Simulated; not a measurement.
# O6Tb2H6, PBE: a self-consistent calculation at fixed positions

Program: an electronic-structure code (development build), plane waves with its own PAW datasets. The cell matches entry 2106244 of the Crystallography Open Database, at 1.015 times its volume per atom.

## Input

Lengths are in Å, energies in eV and positions fractional. Keys for the starting density, mixing and convergence are left out.

```yaml
crystal:
  lattice:
    - [6.339428, 0.0, 0.0]
    - [-3.169714, 5.490107, 0.0]
    - [0.0, 0.0, 3.617936]
  atoms:
    - { symbol: O, position: [0.3946, 0.3117, 0.25] }
    - { symbol: O, position: [0.0829, 0.3946, 0.75] }
    - { symbol: O, position: [0.6883, 0.0829, 0.25] }
    - { symbol: O, position: [0.6054, 0.6883, 0.75] }
    - { symbol: O, position: [0.9171, 0.6054, 0.25] }
    - { symbol: O, position: [0.3117, 0.9171, 0.75] }
    - { symbol: Tb, position: [0.3333, 0.6667, 0.25] }
    - { symbol: Tb, position: [0.6666, 0.3333, 0.75] }
    - { symbol: H, position: [0.2754, 0.1426, 0.25] }
    - { symbol: H, position: [0.1328, 0.2754, 0.75] }
    - { symbol: H, position: [0.8574, 0.1328, 0.25] }
    - { symbol: H, position: [0.7246, 0.8574, 0.75] }
    - { symbol: H, position: [0.8672, 0.7246, 0.25] }
    - { symbol: H, position: [0.1426, 0.8672, 0.75] }
kpoints:
  mp_grid: { grid: [4, 4, 5], shift: [0.0, 0.0, 0.5] }
magnetization:
  spin_polarized: false
scf:
  occupations: { method: fermi_dirac }
  lower_state_search: "off"
hamiltonian:
  pseudopotentials: { kind: paw }
  xc: pbe
basis:
  ecutwfc: 420
```

## Result

- Free energy: -23387.0069 eV per cell, -1670.5005 eV per atom (its zero depends on the PAW datasets)
- Energy extrapolated to zero smearing: -23386.1992 eV per cell
- Valence electrons: 80
- k-points at the start of the run: 30
- Spin: not polarised

Electrons near each atom are the smooth valence density's integral over a sphere (radii in Å: O 0.95, Tb 1.40, H 0.66). The spheres may overlap, only waves up to 11 Å⁻¹ are summed, and the values aren't ionic charges.

| Atom | Electrons |
|---|---|
| O 1 | 5.86 |
| O 2 | 5.86 |
| O 3 | 5.86 |
| O 4 | 5.86 |
| O 5 | 5.86 |
| O 6 | 5.86 |
| Tb 7 | 16.73 |
| Tb 8 | 16.73 |
| H 9 | 1.10 |
| H 10 | 1.10 |
| H 11 | 1.10 |
| H 12 | 1.10 |
| H 13 | 1.10 |
| H 14 | 1.10 |

Long-wave Fourier components of the smooth valence density, as its integral over the cell times exp(-iG·r), in electrons:

| h k l | d, Å | Re | Im |
|---|---|---|---|
| 0 1 0 | 5.490 | -17.5 | 0.00 |
| 1 0 0 | 5.490 | -17.5 | 0.00 |
| 1 -1 0 | 5.490 | -17.5 | 0.00 |
| 1 1 0 | 3.170 | 12.7 | 0.01 |
| 1 -2 0 | 3.170 | 12.7 | 0.01 |
| 2 -1 0 | 3.170 | 12.7 | 0.02 |
| 0 1 1 | 3.021 | 12.2 | 0.00 |
| 0 1 -1 | 3.021 | -12.2 | 0.00 |
| 1 0 1 | 3.021 | -12.2 | -0.01 |
| 1 0 -1 | 3.021 | 12.2 | 0.01 |
| 1 -1 1 | 3.021 | 12.2 | 0.01 |
| 1 -1 -1 | 3.021 | -12.2 | -0.01 |
| 0 2 0 | 2.745 | -11.9 | 0.00 |
| 2 0 0 | 2.745 | -11.9 | -0.01 |

This state isn't known to be the ground state.
